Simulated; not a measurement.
# Er2Yb, r2SCAN: a self-consistent calculation at fixed positions

Program: an electronic-structure code (development build), plane waves with its own PAW datasets. The cell is a known structure type with other elements put in, at an estimated volume. It was generated, and needn't be a real material.

## Input

Lengths are in Å, energies in eV and positions fractional. Keys for the starting density, mixing and convergence are left out.

```yaml
crystal:
  lattice:
    - [0.0, 3.34018807, 3.34018807]
    - [3.34018807, 0.0, 3.34018807]
    - [3.34018807, 3.34018807, 0.0]
  atoms:
    - { symbol: Er, position: [0.25, 0.25, 0.25], spin: 3.0 }
    - { symbol: Er, position: [0.75, 0.75, 0.75], spin: 3.0 }
    - { symbol: Yb, position: [0.0, 0.0, 0.0], spin: 1.0 }
kpoints:
  mp_grid: { grid: [5, 5, 5], shift: [0.0, 0.0, 0.0] }
magnetization:
  spin_polarized: true
scf:
  occupations: { method: cold, width: 0.0331 }
hamiltonian:
  pseudopotentials: { kind: paw }
  xc: r2scan
basis:
  ecutwfc: 500
```

## Result

- Free energy: -38001.2183 eV per cell, -12667.0728 eV per atom (its zero depends on the PAW datasets)
- Energy extrapolated to zero smearing: -38001.2187 eV per cell
- Valence electrons: 68
- k-points at the start of the run: 63 (the crystal's symmetry wasn't imposed)
- Spin: collinear
- Total spin moment of the cell: about 6.3 μB

Electrons near each atom are the smooth valence density's integral over a sphere (radii in Å: Er 1.40, Yb 1.40). The spheres may overlap, only waves up to 11 Å⁻¹ are summed, and the values aren't ionic charges. The spin moments are the program's own, from other spheres that don't overlap.

| Atom | Electrons | Spin moment, μB |
|---|---|---|
| Er 1 | 20.13 | 3.01 |
| Er 2 | 20.13 | 3.01 |
| Yb 3 | 22.59 | 0.04 |

Long-wave Fourier components of the smooth valence density, as its integral over the cell times exp(-iG·r), in electrons:

| h k l | d, Å | Re | Im |
|---|---|---|---|
| 0 0 1 | 3.857 | 18.6 | 0.00 |
| 0 1 0 | 3.857 | 18.6 | 0.00 |
| 1 0 0 | 3.857 | 18.6 | 0.00 |
| 1 1 1 | 3.857 | 18.6 | 0.00 |
| 0 1 1 | 3.340 | -13.2 | 0.00 |
| 1 0 1 | 3.340 | -13.2 | 0.00 |
| 1 1 0 | 3.340 | -13.2 | 0.00 |
| 1 2 1 | 2.362 | 37.8 | 0.00 |
| 2 1 1 | 2.362 | 37.8 | 0.00 |
| 0 1 -1 | 2.362 | 37.8 | 0.00 |
| 1 0 -1 | 2.362 | 37.8 | 0.00 |
| 1 1 2 | 2.362 | 37.8 | 0.00 |
| 1 -1 0 | 2.362 | 37.8 | 0.00 |
| 0 1 2 | 2.014 | 11.9 | 0.00 |

This state isn't known to be the ground state. An open f shell has many self-consistent states, and a run often ends in a higher one.
